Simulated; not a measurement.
# S4Bi4I4, a composed functional: a self-consistent calculation at fixed positions

Program: an electronic-structure code (development build), plane waves with its own PAW datasets. The cell is a known structure type with other elements put in, at an estimated volume. It was generated, and needn't be a real material.

## Input

Lengths are in Å, energies in eV and positions fractional. Keys for the starting density, mixing and convergence are left out.

```yaml
crystal:
  lattice:
    - [8.542615, 0.0, 0.0]
    - [0.0, 10.162592, 0.0]
    - [0.0, 0.0, 4.185781]
  atoms:
    - { symbol: S, position: [0.835, 0.06, 0.25] }
    - { symbol: S, position: [0.165, 0.94, 0.75] }
    - { symbol: S, position: [0.335, 0.44, 0.25] }
    - { symbol: S, position: [0.665, 0.56, 0.75] }
    - { symbol: Bi, position: [0.118, 0.13, 0.25] }
    - { symbol: Bi, position: [0.882, 0.87, 0.75] }
    - { symbol: Bi, position: [0.618, 0.37, 0.25] }
    - { symbol: Bi, position: [0.382, 0.63, 0.75] }
    - { symbol: I, position: [0.515, 0.825, 0.25] }
    - { symbol: I, position: [0.485, 0.175, 0.75] }
    - { symbol: I, position: [0.015, 0.675, 0.25] }
    - { symbol: I, position: [0.985, 0.325, 0.75] }
kpoints:
  mp_grid: { grid: [2, 2, 4], shift: [0.0, 0.0, 0.5] }
magnetization:
  spin_polarized: false
scf:
  occupations: { method: cold, width: 0.2251 }
  lower_state_search: "off"
hamiltonian:
  pseudopotentials: { kind: paw }
  xc: { exchange: { b88: 0.44, rpw86: 0.56 }, correlation: vwn5 }
basis:
  ecutwfc: 420
```

## Result

- Free energy: -84424.5315 eV per cell, -7035.3776 eV per atom (its zero depends on the PAW datasets)
- Energy extrapolated to zero smearing: -84424.5315 eV per cell
- Valence electrons: 152
- k-points at the start of the run: 8
- Spin: not polarised

Electrons near each atom are the smooth valence density's integral over a sphere (radii in Å: S 1.32, Bi 1.40, I 1.40). The spheres may overlap, only waves up to 11 Å⁻¹ are summed, and the values aren't ionic charges.

| Atom | Electrons |
|---|---|
| S 1 | 5.32 |
| S 2 | 5.32 |
| S 3 | 5.32 |
| S 4 | 5.32 |
| Bi 5 | 12.69 |
| Bi 6 | 12.69 |
| Bi 7 | 12.69 |
| Bi 8 | 12.69 |
| I 9 | 15.15 |
| I 10 | 15.15 |
| I 11 | 15.15 |
| I 12 | 15.15 |

Long-wave Fourier components of the smooth valence density, as its integral over the cell times exp(-iG·r), in electrons:

| h k l | d, Å | Re | Im |
|---|---|---|---|
| 1 1 0 | 6.539 | 8.05 | 0.00 |
| 1 -1 0 | 6.539 | 8.05 | 0.00 |
| 0 2 0 | 5.081 | -22.3 | 0.00 |
| 1 2 0 | 4.367 | -22.6 | 0.00 |
| 1 -2 0 | 4.367 | 22.6 | 0.00 |
| 2 0 0 | 4.271 | 46.4 | 0.00 |
| 2 1 0 | 3.938 | -15.6 | 0.00 |
| 2 -1 0 | 3.938 | 15.6 | 0.00 |
| 0 1 1 | 3.870 | 9.59 | 0.00 |
| 0 1 -1 | 3.870 | -9.59 | 0.00 |
| 1 1 1 | 3.525 | -4.13 | 0.00 |
| 1 1 -1 | 3.525 | 4.13 | 0.00 |
| 1 -1 1 | 3.525 | -4.13 | 0.00 |
| 1 -1 -1 | 3.525 | 4.13 | 0.00 |

This state isn't known to be the ground state.
